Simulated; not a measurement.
# Na4HgAs2, BLYP: a self-consistent calculation at fixed positions

Program: an electronic-structure code (development build), plane waves with its own PAW datasets. The cell is a slab in vacuum. It was generated, and needn't be a real material.

## Input

Lengths are in Å, energies in eV and positions fractional. Keys for the starting density, mixing and convergence are left out.

```yaml
crystal:
  lattice:
    - [9.016231, 0.0, 0.0]
    - [-1.448128, -4.862302, 0.0]
    - [0.0, 0.0, 14.928014]
  atoms:
    - { symbol: Na, position: [0.547758, 0.623405, 0.254557] }
    - { symbol: Na, position: [0.342031, 0.017422, 0.138632] }
    - { symbol: Hg, position: [0.946926, 0.324806, 0.190201] }
    - { symbol: As, position: [0.224526, 0.457366, 0.222386] }
    - { symbol: As, position: [0.674767, 0.188467, 0.169222] }
    - { symbol: Na, position: [0.20334, 0.455652, 0.028566] }
    - { symbol: Na, position: [0.778622, 0.740871, 0.082549] }
kpoints:
  mp_grid: { grid: [2, 4, 1], shift: [0.0, 0.5, 0.0] }
magnetization:
  spin_polarized: false
scf:
  occupations: { method: fermi_dirac }
  lower_state_search: "off"
hamiltonian:
  pseudopotentials: { kind: paw }
  xc: blyp
basis:
  ecutwfc: 420
```

## Result

- Free energy: -29533.2090 eV per cell, -4219.0299 eV per atom (its zero depends on the PAW datasets)
- Energy extrapolated to zero smearing: -29533.1661 eV per cell
- Valence electrons: 86
- k-points at the start of the run: 4
- Spin: not polarised

Electrons near each atom are the smooth valence density's integral over a sphere (radii in Å: Na 1.40, Hg 1.40, As 1.40). The spheres may overlap, only waves up to 11 Å⁻¹ are summed, and the values aren't ionic charges.

| Atom | Electrons |
|---|---|
| Na 1 | 8.23 |
| Na 2 | 8.28 |
| Hg 3 | 18.74 |
| As 4 | 14.00 |
| As 5 | 14.12 |
| Na 6 | 8.24 |
| Na 7 | 8.22 |

Long-wave Fourier components of the smooth valence density, as its integral over the cell times exp(-iG·r), in electrons:

| h k l | d, Å | Re | Im |
|---|---|---|---|
| 0 0 1 | 14.928 | 38.6 | -67.4 |
| 1 0 0 | 8.641 | 4.70 | 0.40 |
| 1 0 1 | 7.479 | 6.97 | -1.81 |
| 1 0 -1 | 7.479 | 1.87 | 3.25 |
| 0 0 2 | 7.464 | -31.9 | -47.4 |
| 1 0 2 | 5.649 | 7.29 | -7.06 |
| 1 0 -2 | 5.649 | -6.39 | 2.46 |
| 0 0 3 | 4.976 | -33.8 | 10.8 |
| 1 -1 0 | 4.873 | -12.7 | 25.5 |
| 0 1 0 | 4.862 | -20.5 | -20.0 |
| 1 -1 1 | 4.633 | 14.2 | 20.0 |
| 1 -1 -1 | 4.633 | -26.8 | -5.46 |
| 0 1 1 | 4.623 | -23.9 | 7.94 |
| 0 1 -1 | 4.623 | 13.8 | -23.5 |

This state isn't known to be the ground state.
